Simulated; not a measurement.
# Hg2Se2ErNiSb, PBE: a self-consistent calculation at fixed positions

Program: an electronic-structure code (development build), plane waves with its own PAW datasets. The cell is a stack of two films. It was generated, and needn't be a real material.

## Input

Lengths are in Å, energies in eV and positions fractional. Keys for the starting density, mixing and convergence are left out.

```yaml
crystal:
  lattice:
    - [4.381572, -0.056255, -0.011959]
    - [2.239504, -3.778878, -0.013693]
    - [-0.031248, 0.023273, 11.609971]
  atoms:
    - { symbol: Hg, position: [0.895606, 0.696553, 0.093552] }
    - { symbol: Hg, position: [0.23123, 0.054985, 0.4005] }
    - { symbol: Se, position: [0.226528, 0.021689, 0.182693] }
    - { symbol: Se, position: [0.571819, 0.36327, 0.484876] }
    - { symbol: Er, position: [0.932743, 0.613086, 0.871071] }
    - { symbol: Ni, position: [0.589402, 0.247982, 0.782501] }
    - { symbol: Sb, position: [0.338429, 0.875042, 0.707599] }
kpoints:
  mp_grid: { grid: [5, 5, 2], shift: [0.0, 0.0, 0.5] }
magnetization:
  spin_polarized: true
scf:
  occupations: { method: fermi_dirac }
hamiltonian:
  pseudopotentials: { kind: paw }
  xc: pbe
basis:
  ecutwfc: 420
```

## Result

- Free energy: -62976.3875 eV per cell, -8996.6268 eV per atom (its zero depends on the PAW datasets)
- Energy extrapolated to zero smearing: -62976.2494 eV per cell
- Valence electrons: 127
- k-points at the start of the run: 25
- Spin: collinear
- Total spin moment of the cell: about 2.7 μB

Electrons near each atom are the smooth valence density's integral over a sphere (radii in Å: Hg 1.40, Se 1.40, Er 1.40, Ni 1.38, Sb 1.40). The spheres may overlap, only waves up to 11 Å⁻¹ are summed, and the values aren't ionic charges. The spin moments are the program's own, from other spheres that don't overlap.

| Atom | Electrons | Spin moment, μB |
|---|---|---|
| Hg 1 | 18.67 | 0.01 |
| Hg 2 | 18.62 | 0.00 |
| Se 3 | 15.00 | 0.01 |
| Se 4 | 14.90 | 0.00 |
| Er 5 | 20.10 | 2.59 |
| Ni 6 | 17.71 | 0.06 |
| Sb 7 | 13.16 | 0.01 |

Long-wave Fourier components of the smooth valence density, as its integral over the cell times exp(-iG·r), in electrons:

| h k l | d, Å | Re | Im |
|---|---|---|---|
| 0 0 1 | 11.610 | 5.70 | 8.85 |
| 0 0 2 | 5.805 | -10.4 | 11.8 |
| 0 0 3 | 3.870 | -36.0 | -37.5 |
| 1 1 0 | 3.826 | -9.72 | -6.42 |
| 0 1 0 | 3.750 | 8.14 | 0.95 |
| 1 0 0 | 3.741 | 0.73 | -6.47 |
| 1 1 -1 | 3.641 | -7.60 | 10.5 |
| 1 1 1 | 3.626 | -48.6 | 22.2 |
| 0 1 -1 | 3.572 | -14.3 | 42.8 |
| 0 1 1 | 3.564 | -10.0 | 8.74 |
| 1 0 -1 | 3.563 | 46.2 | 31.3 |
| 1 0 1 | 3.558 | 10.4 | 2.34 |
| 1 1 -2 | 3.204 | 1.26 | 10.8 |
| 1 1 2 | 3.185 | -7.13 | 3.90 |

This state isn't known to be the ground state. An open f shell has many self-consistent states, and a run often ends in a higher one.
